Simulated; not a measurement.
# Sr4O8Pb2, PBE: a self-consistent calculation at fixed positions

Program: an electronic-structure code (development build), plane waves with its own PAW datasets. The cell is disordered. It was generated, and needn't be a real material.

## Input

Lengths are in Å, energies in eV and positions fractional. Keys for the starting density, mixing and convergence are left out.

```yaml
crystal:
  lattice:
    - [5.10995, -0.798005, 0.070207]
    - [-0.279658, 6.417492, 0.115193]
    - [0.639528, -0.503755, 6.807107]
  atoms:
    - { symbol: Sr, position: [0.496236, 0.533608, 0.033373] }
    - { symbol: Sr, position: [0.685263, 0.001723, 0.26159] }
    - { symbol: Sr, position: [0.200058, 0.053174, 0.608009] }
    - { symbol: Sr, position: [0.725315, 0.624636, 0.564418] }
    - { symbol: O, position: [0.654386, 0.071475, 0.786494] }
    - { symbol: O, position: [0.448177, 0.822707, 0.810665] }
    - { symbol: O, position: [0.958502, 0.459854, 0.265716] }
    - { symbol: O, position: [0.895377, 0.279579, 0.502863] }
    - { symbol: O, position: [0.18426, 0.666654, 0.67883] }
    - { symbol: O, position: [0.094005, 0.654205, 0.931642] }
    - { symbol: O, position: [0.177299, 0.490916, 0.455069] }
    - { symbol: O, position: [0.371757, 0.27252, 0.307755] }
    - { symbol: Pb, position: [0.953233, 0.301916, 0.941982] }
    - { symbol: Pb, position: [0.215658, 0.992274, 0.038317] }
kpoints:
  mp_grid: { grid: [4, 3, 3], shift: [0.5, 0.0, 0.5] }
magnetization:
  spin_polarized: false
scf:
  occupations: { method: fermi_dirac }
  lower_state_search: "off"
hamiltonian:
  pseudopotentials: { kind: paw }
  xc: pbe
basis:
  ecutwfc: 420
```

## Result

- Free energy: -42511.6330 eV per cell, -3036.5452 eV per atom (its zero depends on the PAW datasets)
- Energy extrapolated to zero smearing: -42511.5134 eV per cell
- Valence electrons: 116
- k-points at the start of the run: 18
- Spin: not polarised

Electrons near each atom are the smooth valence density's integral over a sphere (radii in Å: Sr 1.40, O 0.95, Pb 1.40). The spheres may overlap, only waves up to 11 Å⁻¹ are summed, and the values aren't ionic charges.

| Atom | Electrons |
|---|---|
| Sr 1 | 8.16 |
| Sr 2 | 8.21 |
| Sr 3 | 8.17 |
| Sr 4 | 8.10 |
| O 5 | 5.50 |
| O 6 | 5.58 |
| O 7 | 5.45 |
| O 8 | 5.47 |
| O 9 | 5.50 |
| O 10 | 5.59 |
| O 11 | 5.35 |
| O 12 | 5.51 |
| Pb 13 | 12.31 |
| Pb 14 | 12.29 |

Long-wave Fourier components of the smooth valence density, as the integral over the cell of the density times exp(-iG·r), in electrons:

| h k l | d, Å | Re | Im |
|---|---|---|---|
| 0 0 1 | 6.804 | 8.94 | 5.60 |
| 0 1 0 | 6.294 | -1.29 | -7.10 |
| 1 0 0 | 5.042 | 10.5 | -10.2 |
| 0 1 -1 | 4.710 | 17.7 | -2.79 |
| 0 1 1 | 4.536 | -4.51 | 4.61 |
| 1 -1 0 | 4.364 | -16.5 | 6.59 |
| 1 0 1 | 4.277 | 2.36 | -4.40 |
| 1 -1 1 | 3.890 | -6.73 | -9.80 |
| 1 0 -1 | 3.857 | -3.44 | -7.19 |
| 1 1 0 | 3.612 | -3.85 | -13.3 |
| 1 -1 -1 | 3.489 | -1.84 | 8.16 |
| 0 0 2 | 3.402 | 11.0 | 2.81 |
| 1 1 1 | 3.266 | 16.7 | 0.07 |
| 0 2 0 | 3.147 | 10.4 | -7.37 |

This state isn't known to be the ground state.
